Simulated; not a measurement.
# Mo2Te2Co2O, PBE +U: a self-consistent calculation at fixed positions

Program: an electronic-structure code (development build), plane waves with its own PAW datasets. The cell is a crystal's, with a point defect. It was generated, and needn't be a real material.

## Input

Lengths are in Å, energies in eV and positions fractional. Keys for the starting density, mixing and convergence are left out.

```yaml
crystal:
  lattice:
    - [5.539402, -0.087319, -0.02849]
    - [-0.084135, 5.223474, -0.016365]
    - [-0.048052, -0.028646, 9.186708]
  atoms:
    - { symbol: Mo, position: [0.999537, 0.984989, 0.549925], spin: 2.0 }
    - { symbol: Mo, position: [0.514896, 0.518466, 0.450422], spin: 2.0 }
    - { symbol: Te, position: [0.965327, 0.98444, 0.007498] }
    - { symbol: Te, position: [0.52578, 0.539668, 0.977524] }
    - { symbol: Co, position: [0.049088, 0.50395, 0.261238], spin: 3.0 }
    - { symbol: Co, position: [0.496947, 0.026217, 0.739964], spin: 3.0 }
    - { symbol: O, position: [0.006937, 0.570151, 0.792257] }
kpoints:
  mp_grid: { grid: [3, 4, 2], shift: [0.0, 0.5, 0.0] }
magnetization:
  spin_polarized: true
scf:
  occupations: { method: cold, width: 0.0169 }
hamiltonian:
  pseudopotentials: { kind: paw }
  xc: pbe
  hubbard:
    projectors: all-electron-ortho-atomic
    sites:
      - { species: Co, l: d, u_eff: 5.83 }
      - { species: Mo, l: d, u_eff: 3.45 }
basis:
  ecutwfc: 420
```

## Result

- Free energy: -34668.9265 eV per cell, -4952.7038 eV per atom (its zero depends on the PAW datasets)
- Energy extrapolated to zero smearing: -34668.9265 eV per cell
- Valence electrons: 100
- k-points at the start of the run: 12
- Spin: collinear
- Total spin moment of the cell: about -1.3 μB

Electrons near each atom are the smooth valence density's integral over a sphere (radii in Å: Mo 1.40, Te 1.40, Co 1.39, O 0.95). The spheres may overlap, only waves up to 11 Å⁻¹ are summed, and the values aren't ionic charges. The spin moments are the program's own, from other spheres that don't overlap.

| Atom | Electrons | Spin moment, μB |
|---|---|---|
| Mo 1 | 12.10 | 3.98 |
| Mo 2 | 12.14 | -4.00 |
| Te 3 | 13.76 | -0.07 |
| Te 4 | 13.77 | -0.01 |
| Co 5 | 15.80 | 2.01 |
| Co 6 | 15.77 | -2.03 |
| O 7 | 5.20 | -1.14 |

Long-wave Fourier components of the smooth valence density, as its integral over the cell times exp(-iG·r), in electrons:

| h k l | d, Å | Re | Im |
|---|---|---|---|
| 0 0 1 | 9.186 | 4.44 | 7.11 |
| 1 0 0 | 5.537 | 4.79 | 0.92 |
| 0 1 0 | 5.221 | -4.89 | 7.10 |
| 1 0 -1 | 4.764 | 5.11 | 23.4 |
| 1 0 1 | 4.720 | -2.59 | -15.3 |
| 0 0 2 | 4.593 | 7.37 | 5.15 |
| 0 1 -1 | 4.552 | -0.94 | -25.6 |
| 0 1 1 | 4.527 | -0.43 | 31.2 |
| 1 -1 0 | 3.861 | 9.50 | 1.11 |
| 1 1 0 | 3.740 | 7.86 | 6.82 |
| 1 -1 -1 | 3.562 | -3.66 | 5.84 |
| 1 -1 1 | 3.556 | 12.9 | -1.49 |
| 1 0 -2 | 3.554 | -3.22 | 17.4 |
| 1 0 2 | 3.517 | -3.32 | 0.87 |

This state isn't known to be the ground state.
